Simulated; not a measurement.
# S7KP2Ge, PBE: a self-consistent calculation at fixed positions

Program: an electronic-structure code (development build), plane waves with its own PAW datasets. The cell is a slab in vacuum. It was generated, and needn't be a real material.

## Input

Lengths are in Å, energies in eV and positions fractional. Keys for the starting density, mixing and convergence are left out.

```yaml
crystal:
  lattice:
    - [6.774818, 0.0, 0.0]
    - [0.486443, -6.04892, 0.0]
    - [0.0, 0.0, 22.3618977]
  atoms:
    - { symbol: S, position: [0.664431, 0.341488, 0.48051883] }
    - { symbol: S, position: [0.36056, 0.713006, 0.38011085] }
    - { symbol: S, position: [0.849161, 0.867081, 0.43969383] }
    - { symbol: S, position: [0.359603, 0.284711, 0.61988915] }
    - { symbol: K, position: [0.765213, 0.584435, 0.60662101] }
    - { symbol: P, position: [0.895344, 0.129407, 0.48374758] }
    - { symbol: P, position: [0.232476, 0.995451, 0.59536151] }
    - { symbol: Ge, position: [0.446077, 0.013881, 0.44723947] }
    - { symbol: S, position: [0.918431, 0.070002, 0.57563842] }
    - { symbol: S, position: [0.133193, 0.286485, 0.45124783] }
    - { symbol: S, position: [0.373328, 0.828009, 0.53487907] }
kpoints:
  mp_grid: { grid: [3, 3, 1], shift: [0.5, 0.5, 0.0] }
magnetization:
  spin_polarized: false
scf:
  occupations: { method: fermi_dirac }
  lower_state_search: "off"
hamiltonian:
  pseudopotentials: { kind: paw }
  xc: pbe
efield:
  axis: 3
  dipole_correction: true
basis:
  ecutwfc: 420
```

## Result

- Free energy: -13659.3802 eV per cell, -1241.7618 eV per atom (its zero depends on the PAW datasets)
- Energy extrapolated to zero smearing: -13659.2671 eV per cell
- Valence electrons: 75
- k-points at the start of the run: 5
- Spin: not polarised

Electrons near each atom are the smooth valence density's integral over a sphere (radii in Å: S 1.32, K 1.40, P 1.39, Ge 1.40). The spheres may overlap, only waves up to 11 Å⁻¹ are summed, and the values aren't ionic charges.

| Atom | Electrons |
|---|---|
| S 1 | 5.47 |
| S 2 | 4.95 |
| S 3 | 5.48 |
| S 4 | 5.29 |
| K 5 | 7.80 |
| P 6 | 5.92 |
| P 7 | 5.21 |
| Ge 8 | 12.66 |
| S 9 | 5.51 |
| S 10 | 5.33 |
| S 11 | 5.62 |

Long-wave Fourier components of the smooth valence density, as its integral over the cell times exp(-iG·r), in electrons:

| h k l | d, Å | Re | Im |
|---|---|---|---|
| 0 0 1 | 22.362 | -65.6 | 2.45 |
| 0 0 2 | 11.181 | 42.1 | -1.75 |
| 0 0 3 | 7.454 | -15.1 | -3.17 |
| 1 0 0 | 6.753 | -9.51 | -2.63 |
| 1 0 1 | 6.465 | 5.23 | 5.00 |
| 1 0 -1 | 6.465 | 10.9 | -2.13 |
| 0 1 0 | 6.049 | 16.4 | -3.08 |
| 0 1 1 | 5.839 | -12.9 | -0.49 |
| 0 1 -1 | 5.839 | -19.2 | 7.62 |
| 1 0 2 | 5.780 | -0.30 | -5.09 |
| 1 0 -2 | 5.780 | -8.98 | 7.34 |
| 0 0 4 | 5.590 | -4.81 | 10.7 |
| 0 1 2 | 5.320 | 11.5 | 2.34 |
| 0 1 -2 | 5.320 | 17.9 | -11.8 |

This state isn't known to be the ground state.
